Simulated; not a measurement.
# As8Al8, r2SCAN: a self-consistent calculation at fixed positions

Program: an electronic-structure code (development build), plane waves with its own PAW datasets. The cell is a known structure type with other elements put in, at an estimated volume. It was generated, and needn't be a real material.

## Input

Lengths are in Å, energies in eV and positions fractional. Keys for the starting density, mixing and convergence are left out.

```yaml
crystal:
  lattice:
    - [4.701191, 4.395741, 0.0]
    - [4.701191, -4.395741, 0.0]
    - [1.822068, 0.0, -8.171585]
  atoms:
    - { symbol: As, position: [0.79268, 0.20358, 0.94511] }
    - { symbol: As, position: [0.79642, 0.20732, 0.55489] }
    - { symbol: As, position: [0.20732, 0.79642, 0.05489] }
    - { symbol: As, position: [0.20358, 0.79268, 0.44511] }
    - { symbol: As, position: [0.43821, 0.24135, 0.87389] }
    - { symbol: As, position: [0.75865, 0.56179, 0.62611] }
    - { symbol: As, position: [0.56179, 0.75865, 0.12611] }
    - { symbol: As, position: [0.24135, 0.43821, 0.37389] }
    - { symbol: Al, position: [0.946, 0.054, 0.75] }
    - { symbol: Al, position: [0.054, 0.946, 0.25] }
    - { symbol: Al, position: [0.4464, 0.5536, 0.75] }
    - { symbol: Al, position: [0.5536, 0.4464, 0.25] }
    - { symbol: Al, position: [0.4948, 0.1028, 0.6597] }
    - { symbol: Al, position: [0.8972, 0.5052, 0.8403] }
    - { symbol: Al, position: [0.5052, 0.8972, 0.3403] }
    - { symbol: Al, position: [0.1028, 0.4948, 0.1597] }
kpoints:
  mp_grid: { grid: [3, 3, 3], shift: [0.0, 0.0, 0.5] }
magnetization:
  spin_polarized: false
scf:
  occupations: { method: fermi_dirac }
  lower_state_search: "off"
hamiltonian:
  pseudopotentials: { kind: paw }
  xc: r2scan
basis:
  ecutwfc: 500
```

## Result

- Free energy: -43220.6078 eV per cell, -2701.2880 eV per atom (its zero depends on the PAW datasets)
- Energy extrapolated to zero smearing: -43220.4824 eV per cell
- Valence electrons: 144
- k-points at the start of the run: 10
- Spin: not polarised

Electrons near each atom are the smooth valence density's integral over a sphere (radii in Å: As 1.40, Al 1.40). The spheres may overlap, only waves up to 11 Å⁻¹ are summed, and the values aren't ionic charges.

| Atom | Electrons |
|---|---|
| As 1 | 14.56 |
| As 2 | 14.56 |
| As 3 | 14.56 |
| As 4 | 14.56 |
| As 5 | 14.58 |
| As 6 | 14.58 |
| As 7 | 14.58 |
| As 8 | 14.58 |
| Al 9 | 2.56 |
| Al 10 | 2.56 |
| Al 11 | 2.56 |
| Al 12 | 2.56 |
| Al 13 | 2.61 |
| Al 14 | 2.61 |
| Al 15 | 2.61 |
| Al 16 | 2.61 |

Long-wave Fourier components of the smooth valence density, as the integral over the cell of the density times exp(-iG·r), in electrons:

| h k l | d, Å | Re | Im |
|---|---|---|---|
| 0 1 0 | 6.348 | -9.41 | 0.00 |
| 1 0 0 | 6.348 | -9.41 | 0.00 |
| 0 1 1 | 5.425 | 45.4 | 0.00 |
| 1 0 1 | 5.425 | -45.4 | 0.00 |
| 0 1 -1 | 4.683 | -14.0 | 0.00 |
| 1 0 -1 | 4.683 | 14.0 | 0.00 |
| 1 1 0 | 4.588 | 29.5 | 0.00 |
| 1 -1 0 | 4.396 | -25.5 | 0.00 |
| 0 0 2 | 4.086 | 29.3 | 0.00 |
| 1 -1 1 | 3.871 | 22.8 | 0.00 |
| 1 -1 -1 | 3.871 | -22.8 | 0.00 |
| 0 1 2 | 3.699 | 40.7 | 0.00 |
| 1 0 2 | 3.699 | 40.7 | 0.00 |
| 1 1 2 | 3.447 | -6.77 | 0.00 |

This state isn't known to be the ground state.
